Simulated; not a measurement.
# Sb2TeSe2, PBE: a self-consistent calculation at fixed positions

Program: an electronic-structure code (development build), plane waves with its own PAW datasets. The cell is a slab in vacuum. It was generated, and needn't be a real material.

## Input

Lengths are in Å, energies in eV and positions fractional. Keys for the starting density, mixing and convergence are left out.

```yaml
crystal:
  lattice:
    - [4.187924, 0.0, 0.0]
    - [-2.139201, -9.898658, 0.0]
    - [0.0, 0.0, 19.89863826]
  atoms:
    - { symbol: Sb, position: [0.877068, 0.118551, 0.57283509] }
    - { symbol: Sb, position: [0.701673, 0.80667, 0.42716491] }
    - { symbol: Te, position: [0.542533, 0.594809, 0.53307472] }
    - { symbol: Se, position: [0.894352, 0.315569, 0.45456976] }
    - { symbol: Se, position: [0.170445, 0.952466, 0.49953523] }
kpoints:
  mp_grid: { grid: [5, 2, 1], shift: [0.0, 0.0, 0.0] }
magnetization:
  spin_polarized: false
scf:
  occupations: { method: fermi_dirac }
  lower_state_search: "off"
hamiltonian:
  pseudopotentials: { kind: paw }
  xc: pbe
efield:
  axis: 3
  dipole_correction: true
basis:
  ecutwfc: 420
```

## Result

- Free energy: -30883.9537 eV per cell, -6176.7907 eV per atom (its zero depends on the PAW datasets)
- Energy extrapolated to zero smearing: -30883.8538 eV per cell
- Valence electrons: 78
- k-points at the start of the run: 6
- Spin: not polarised

Electrons near each atom are the smooth valence density's integral over a sphere (radii in Å: Sb 1.40, Te 1.40, Se 1.40). The spheres may overlap, only waves up to 11 Å⁻¹ are summed, and the values aren't ionic charges.

| Atom | Electrons |
|---|---|
| Sb 1 | 12.80 |
| Sb 2 | 12.88 |
| Te 3 | 13.84 |
| Se 4 | 14.55 |
| Se 5 | 14.87 |

Long-wave Fourier components of the smooth valence density, as the integral over the cell of the density times exp(-iG·r), in electrons:

| h k l | d, Å | Re | Im |
|---|---|---|---|
| 0 0 1 | 19.899 | -73.0 | -1.27 |
| 0 0 2 | 9.949 | 59.3 | 2.33 |
| 0 1 0 | 9.899 | 11.2 | 2.49 |
| 0 1 1 | 8.863 | -5.90 | -0.95 |
| 0 1 -1 | 8.863 | -14.2 | -3.94 |
| 0 1 2 | 7.017 | 0.74 | -0.05 |
| 0 1 -2 | 7.017 | 13.4 | 4.76 |
| 0 0 3 | 6.633 | -40.9 | -2.99 |
| 0 1 3 | 5.510 | 2.03 | 0.01 |
| 0 1 -3 | 5.510 | -8.89 | -4.79 |
| 0 0 4 | 4.975 | 22.0 | 3.15 |
| 0 2 0 | 4.949 | -1.40 | 1.72 |
| 0 2 1 | 4.803 | 14.0 | 5.80 |
| 0 2 -1 | 4.803 | -13.5 | -9.86 |

This state isn't known to be the ground state.
